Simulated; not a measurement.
# F6VHf, r2SCAN +U: a self-consistent calculation at fixed positions

Program: an electronic-structure code (development build), plane waves with its own PAW datasets. The cell matches entry 1532184 of the Crystallography Open Database, at 0.984 times its volume per atom.

## Input

Lengths are in Å, energies in eV and positions fractional. Keys for the starting density, mixing and convergence are left out.

```yaml
crystal:
  lattice:
    - [0.0, 3.99913549, 3.99913549]
    - [3.99913549, 0.0, 3.99913549]
    - [3.99913549, 3.99913549, 0.0]
  atoms:
    - { symbol: F, position: [0.24491, 0.24491, 0.75509] }
    - { symbol: F, position: [0.75509, 0.75509, 0.24491] }
    - { symbol: F, position: [0.75509, 0.24491, 0.24491] }
    - { symbol: F, position: [0.24491, 0.75509, 0.75509] }
    - { symbol: F, position: [0.24491, 0.75509, 0.24491] }
    - { symbol: F, position: [0.75509, 0.24491, 0.75509] }
    - { symbol: V, position: [0.5, 0.5, 0.5] }
    - { symbol: Hf, position: [0.0, 0.0, 0.0] }
kpoints:
  mp_grid: { grid: [4, 4, 4], shift: [0.0, 0.0, 0.0] }
magnetization:
  spin_polarized: true
scf:
  occupations: { method: fermi_dirac }
hamiltonian:
  pseudopotentials: { kind: paw }
  xc: r2scan
  hubbard:
    projectors: all-electron-ortho-atomic
    sites: [{ species: V, l: d, u_eff: 6.24 }]
basis:
  ecutwfc: 500
```

## Result

- Free energy: -23519.2567 eV per cell, -2939.9071 eV per atom (its zero depends on the PAW datasets)
- Energy extrapolated to zero smearing: -23519.2567 eV per cell
- Valence electrons: 81
- k-points at the start of the run: 8
- Spin: collinear
- Total spin moment of the cell: about 3.0 μB

Electrons near each atom are the smooth valence density's integral over a sphere (radii in Å: F 0.96, V 1.40, Hf 1.40). The spheres may overlap, only waves up to 11 Å⁻¹ are summed, and the values aren't ionic charges. The spin moments are the program's own, from other spheres that don't overlap.

| Atom | Electrons | Spin moment, μB |
|---|---|---|
| F 1 | 6.83 | 0.01 |
| F 2 | 6.83 | 0.01 |
| F 3 | 6.83 | 0.01 |
| F 4 | 6.83 | 0.01 |
| F 5 | 6.83 | 0.01 |
| F 6 | 6.83 | 0.01 |
| V 7 | 12.31 | 2.27 |
| Hf 8 | 24.78 | 0.01 |

Eigenvalues of the Hubbard occupation matrices (spin up; spin down):

- V 7 3d: 0.09 0.09 0.99 0.99 0.99; 0.02 0.02 0.02 0.08 0.08

Long-wave Fourier components of the smooth valence density, as its integral over the cell times exp(-iG·r), in electrons:

| h k l | d, Å | Re | Im |
|---|---|---|---|
| 0 1 0 | 4.618 | 12.0 | 0.00 |
| 1 0 0 | 4.618 | 12.0 | 0.00 |
| 0 0 1 | 4.618 | 12.0 | 0.00 |
| 1 1 1 | 4.618 | 12.0 | 0.00 |
| 1 1 0 | 3.999 | 42.1 | 0.00 |
| 0 1 1 | 3.999 | 42.1 | 0.00 |
| 1 0 1 | 3.999 | 42.1 | 0.00 |
| 1 -1 0 | 2.828 | 14.0 | 0.00 |
| 1 2 1 | 2.828 | 14.0 | 0.00 |
| 2 1 1 | 2.828 | 14.0 | 0.00 |
| 0 1 -1 | 2.828 | 14.0 | 0.00 |
| 1 0 -1 | 2.828 | 14.0 | 0.00 |
| 1 1 2 | 2.828 | 14.0 | 0.00 |
| 0 2 1 | 2.412 | 7.38 | 0.00 |

This state isn't known to be the ground state.
